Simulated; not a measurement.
# Zn2Al4F8, PBE: a self-consistent calculation at fixed positions

Program: an electronic-structure code (development build), plane waves with its own PAW datasets. The cell is a known structure type with other elements put in, then strained and with its atoms displaced. It was generated, and needn't be a real material.

## Input

Lengths are in Å, energies in eV and positions fractional. Keys for the starting density, mixing and convergence are left out.

```yaml
crystal:
  lattice:
    - [0.011388, 4.294163, 4.29798]
    - [4.267562, -0.010631, 4.319998]
    - [4.254961, 4.303581, 0.00197]
  atoms:
    - { symbol: Zn, position: [0.140391, 0.16485, 0.093472] }
    - { symbol: Zn, position: [0.844011, 0.880206, 0.884962] }
    - { symbol: Al, position: [0.477059, 0.488612, 0.528495] }
    - { symbol: Al, position: [0.024461, 0.552586, 0.472286] }
    - { symbol: Al, position: [0.524435, 0.51764, 0.964918] }
    - { symbol: Al, position: [0.523994, 0.978639, 0.517032] }
    - { symbol: F, position: [0.251275, 0.253144, 0.261753] }
    - { symbol: F, position: [0.291215, 0.740097, 0.755818] }
    - { symbol: F, position: [0.288758, 0.277582, 0.67794] }
    - { symbol: F, position: [0.703618, 0.28382, 0.773658] }
    - { symbol: F, position: [0.732936, 0.251926, 0.255429] }
    - { symbol: F, position: [0.796487, 0.768139, 0.690045] }
    - { symbol: F, position: [0.288979, 0.698516, 0.23325] }
    - { symbol: F, position: [0.738158, 0.752842, 0.289078] }
kpoints:
  mp_grid: { grid: [4, 4, 4], shift: [0.5, 0.0, 0.5] }
magnetization:
  spin_polarized: false
scf:
  occupations: { method: fermi_dirac }
  lower_state_search: "off"
hamiltonian:
  pseudopotentials: { kind: paw }
  xc: pbe
basis:
  ecutwfc: 420
```

## Result

- Free energy: -15247.1469 eV per cell, -1089.0819 eV per atom (its zero depends on the PAW datasets)
- Energy extrapolated to zero smearing: -15247.0883 eV per cell
- Valence electrons: 92
- k-points at the start of the run: 32
- Spin: not polarised

Electrons near each atom are the smooth valence density's integral over a sphere (radii in Å: Zn 1.40, Al 1.40, F 0.96). The spheres may overlap, only waves up to 11 Å⁻¹ are summed, and the values aren't ionic charges.

| Atom | Electrons |
|---|---|
| Zn 1 | 11.67 |
| Zn 2 | 11.78 |
| Al 3 | 2.96 |
| Al 4 | 3.03 |
| Al 5 | 2.94 |
| Al 6 | 2.73 |
| F 7 | 6.75 |
| F 8 | 6.78 |
| F 9 | 6.86 |
| F 10 | 6.80 |
| F 11 | 6.74 |
| F 12 | 6.87 |
| F 13 | 6.81 |
| F 14 | 6.78 |

Long-wave Fourier components of the smooth valence density, as its integral over the cell times exp(-iG·r), in electrons:

| h k l | d, Å | Re | Im |
|---|---|---|---|
| 0 1 0 | 4.970 | 5.56 | -1.21 |
| 1 1 1 | 4.954 | -7.98 | -0.53 |
| 0 0 1 | 4.950 | 7.86 | 0.71 |
| 1 0 0 | 4.936 | 3.44 | 0.63 |
| 1 1 0 | 4.308 | -4.04 | 5.79 |
| 1 0 1 | 4.304 | -0.69 | -1.63 |
| 0 1 1 | 4.255 | -0.69 | -0.97 |
| 0 1 -1 | 3.052 | 17.0 | -3.94 |
| 2 1 1 | 3.038 | -17.1 | -3.22 |
| 1 2 1 | 3.036 | -16.9 | 5.27 |
| 1 -1 0 | 3.027 | 18.3 | 3.84 |
| 1 1 2 | 3.026 | -17.9 | 1.55 |
| 1 0 -1 | 3.019 | 16.1 | -0.21 |
| 1 2 0 | 2.602 | -14.9 | 2.64 |

This state isn't known to be the ground state.
